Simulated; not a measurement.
# Si9Ru3Ce3, r2SCAN +U: a self-consistent calculation at fixed positions

Program: an electronic-structure code (development build), plane waves with its own PAW datasets. The cell is a known structure type with other elements put in, at an estimated volume. It was generated, and needn't be a real material.

## Input

Lengths are in Å, energies in eV and positions fractional. Keys for the starting density, mixing and convergence are left out.

```yaml
crystal:
  lattice:
    - [6.3424, 0.0, 0.0]
    - [0.0, 6.3424, 0.0]
    - [0.0, 0.0, 6.3424]
  atoms:
    - { symbol: Si, position: [0.5, 0.5, 0.5] }
    - { symbol: Si, position: [0.2113, 0.2113, 0.2113] }
    - { symbol: Si, position: [0.7887, 0.2113, 0.2113] }
    - { symbol: Si, position: [0.7887, 0.7887, 0.2113] }
    - { symbol: Si, position: [0.2113, 0.7887, 0.2113] }
    - { symbol: Si, position: [0.2113, 0.7887, 0.7887] }
    - { symbol: Si, position: [0.7887, 0.7887, 0.7887] }
    - { symbol: Si, position: [0.7887, 0.2113, 0.7887] }
    - { symbol: Si, position: [0.2113, 0.2113, 0.7887] }
    - { symbol: Ru, position: [0.5, 0.0, 0.0] }
    - { symbol: Ru, position: [0.0, 0.5, 0.0] }
    - { symbol: Ru, position: [0.0, 0.0, 0.5] }
    - { symbol: Ce, position: [0.0, 0.5, 0.5] }
    - { symbol: Ce, position: [0.5, 0.0, 0.5] }
    - { symbol: Ce, position: [0.5, 0.5, 0.0] }
kpoints:
  mp_grid: { grid: [3, 3, 3], shift: [0.5, 0.5, 0.5] }
magnetization:
  spin_polarized: false
scf:
  occupations: { method: fermi_dirac }
hamiltonian:
  pseudopotentials: { kind: paw }
  xc: r2scan
  hubbard:
    projectors: all-electron-ortho-atomic
    sites:
      - { species: Ce, l: f, u_eff: 6.46 }
      - { species: Ru, l: d, u_eff: 2.89 }
basis:
  ecutwfc: 500
```

## Result

- Free energy: -43185.1577 eV per cell, -2879.0105 eV per atom (its zero depends on the PAW datasets)
- Energy extrapolated to zero smearing: -43184.9763 eV per cell
- Valence electrons: 120
- k-points at the start of the run: 14 (the crystal's symmetry wasn't imposed)
- Spin: not polarised

Electrons near each atom are the smooth valence density's integral over a sphere (radii in Å: Si 1.40, Ru 1.40, Ce 1.40). The spheres may overlap, only waves up to 11 Å⁻¹ are summed, and the values aren't ionic charges.

| Atom | Electrons |
|---|---|
| Si 1 | 3.04 |
| Si 2 | 3.47 |
| Si 3 | 3.47 |
| Si 4 | 3.47 |
| Si 5 | 3.47 |
| Si 6 | 3.47 |
| Si 7 | 3.47 |
| Si 8 | 3.47 |
| Si 9 | 3.47 |
| Ru 10 | 15.40 |
| Ru 11 | 15.40 |
| Ru 12 | 15.40 |
| Ce 13 | 9.46 |
| Ce 14 | 9.46 |
| Ce 15 | 9.46 |

Eigenvalues of the Hubbard occupation matrices (for one spin):

- Ru 10 4d: 0.69 0.69 0.72 0.82 0.86
- Ru 11 4d: 0.69 0.69 0.72 0.82 0.86
- Ru 12 4d: 0.69 0.69 0.72 0.82 0.86
- Ce 13 4f: 0.01 0.01 0.01 0.01 0.01 0.02 0.41
- Ce 14 4f: 0.01 0.01 0.01 0.01 0.01 0.02 0.41
- Ce 15 4f: 0.01 0.01 0.01 0.01 0.01 0.02 0.41

Long-wave Fourier components of the smooth valence density, as its integral over the cell times exp(-iG·r), in electrons:

| h k l | d, Å | Re | Im |
|---|---|---|---|
| 0 0 1 | 6.342 | 7.51 | 0.00 |
| 0 1 0 | 6.342 | 7.51 | 0.00 |
| 1 0 0 | 6.342 | 7.51 | 0.00 |
| 0 1 1 | 4.485 | -17.0 | 0.00 |
| 0 1 -1 | 4.485 | -17.0 | 0.00 |
| 1 0 1 | 4.485 | -17.0 | 0.00 |
| 1 0 -1 | 4.485 | -17.0 | 0.00 |
| 1 1 0 | 4.485 | -17.0 | 0.00 |
| 1 -1 0 | 4.485 | -17.0 | 0.00 |
| 1 1 1 | 3.662 | -17.5 | 0.00 |
| 1 1 -1 | 3.662 | -17.5 | 0.00 |
| 1 -1 1 | 3.662 | -17.5 | 0.00 |
| 1 -1 -1 | 3.662 | -17.5 | 0.00 |
| 0 0 2 | 3.171 | 37.8 | 0.00 |

This state isn't known to be the ground state.
